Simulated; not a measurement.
# K4Cs3Cl, PBE: a self-consistent calculation at fixed positions

Program: an electronic-structure code (development build), plane waves with its own PAW datasets. The cell is a known structure type with other elements put in, at an estimated volume. It was generated, and needn't be a real material.

## Input

Lengths are in Å, energies in eV and positions fractional. Keys for the starting density, mixing and convergence are left out.

```yaml
crystal:
  lattice:
    - [6.994624, 0.0, 0.0]
    - [0.0, 6.994624, 0.0]
    - [0.0, 0.0, 6.994624]
  atoms:
    - { symbol: K, position: [0.0, 0.0, 0.0] }
    - { symbol: K, position: [0.5, 0.5, 0.0] }
    - { symbol: K, position: [0.5, 0.0, 0.5] }
    - { symbol: K, position: [0.0, 0.5, 0.5] }
    - { symbol: Cs, position: [0.0, 0.5, 0.0] }
    - { symbol: Cs, position: [0.0, 0.0, 0.5] }
    - { symbol: Cs, position: [0.5, 0.0, 0.0] }
    - { symbol: Cl, position: [0.5, 0.5, 0.5] }
kpoints:
  mp_grid: { grid: [3, 3, 3], shift: [0.0, 0.0, 0.0] }
magnetization:
  spin_polarized: false
scf:
  occupations: { method: fermi_dirac }
  lower_state_search: "off"
hamiltonian:
  pseudopotentials: { kind: paw }
  xc: pbe
basis:
  ecutwfc: 420
```

## Result

- Free energy: -24240.7551 eV per cell, -3030.0944 eV per atom (its zero depends on the PAW datasets)
- Energy extrapolated to zero smearing: -24240.5655 eV per cell
- Valence electrons: 70
- k-points at the start of the run: 4
- Spin: not polarised

Electrons near each atom are the smooth valence density's integral over a sphere (radii in Å: K 1.40, Cs 1.40, Cl 1.28). The spheres may overlap, only waves up to 11 Å⁻¹ are summed, and the values aren't ionic charges.

| Atom | Electrons |
|---|---|
| K 1 | 7.90 |
| K 2 | 7.85 |
| K 3 | 7.85 |
| K 4 | 7.85 |
| Cs 5 | 6.71 |
| Cs 6 | 6.71 |
| Cs 7 | 6.71 |
| Cl 8 | 6.14 |

Long-wave Fourier components of the smooth valence density, as its integral over the cell times exp(-iG·r), in electrons:

| h k l | d, Å | Re | Im |
|---|---|---|---|
| 0 0 1 | 6.995 | 0.85 | 0.00 |
| 0 1 0 | 6.995 | 0.85 | 0.00 |
| 1 0 0 | 6.995 | 0.85 | 0.00 |
| 0 1 1 | 4.946 | -0.02 | 0.00 |
| 0 1 -1 | 4.946 | -0.02 | 0.00 |
| 1 0 1 | 4.946 | -0.02 | 0.00 |
| 1 0 -1 | 4.946 | -0.02 | 0.00 |
| 1 1 0 | 4.946 | -0.02 | 0.00 |
| 1 -1 0 | 4.946 | -0.02 | 0.00 |
| 1 1 1 | 4.038 | 5.88 | 0.00 |
| 1 1 -1 | 4.038 | 5.88 | 0.00 |
| 1 -1 1 | 4.038 | 5.88 | 0.00 |
| 1 -1 -1 | 4.038 | 5.88 | 0.00 |
| 0 0 2 | 3.497 | 38.2 | 0.00 |

This state isn't known to be the ground state.
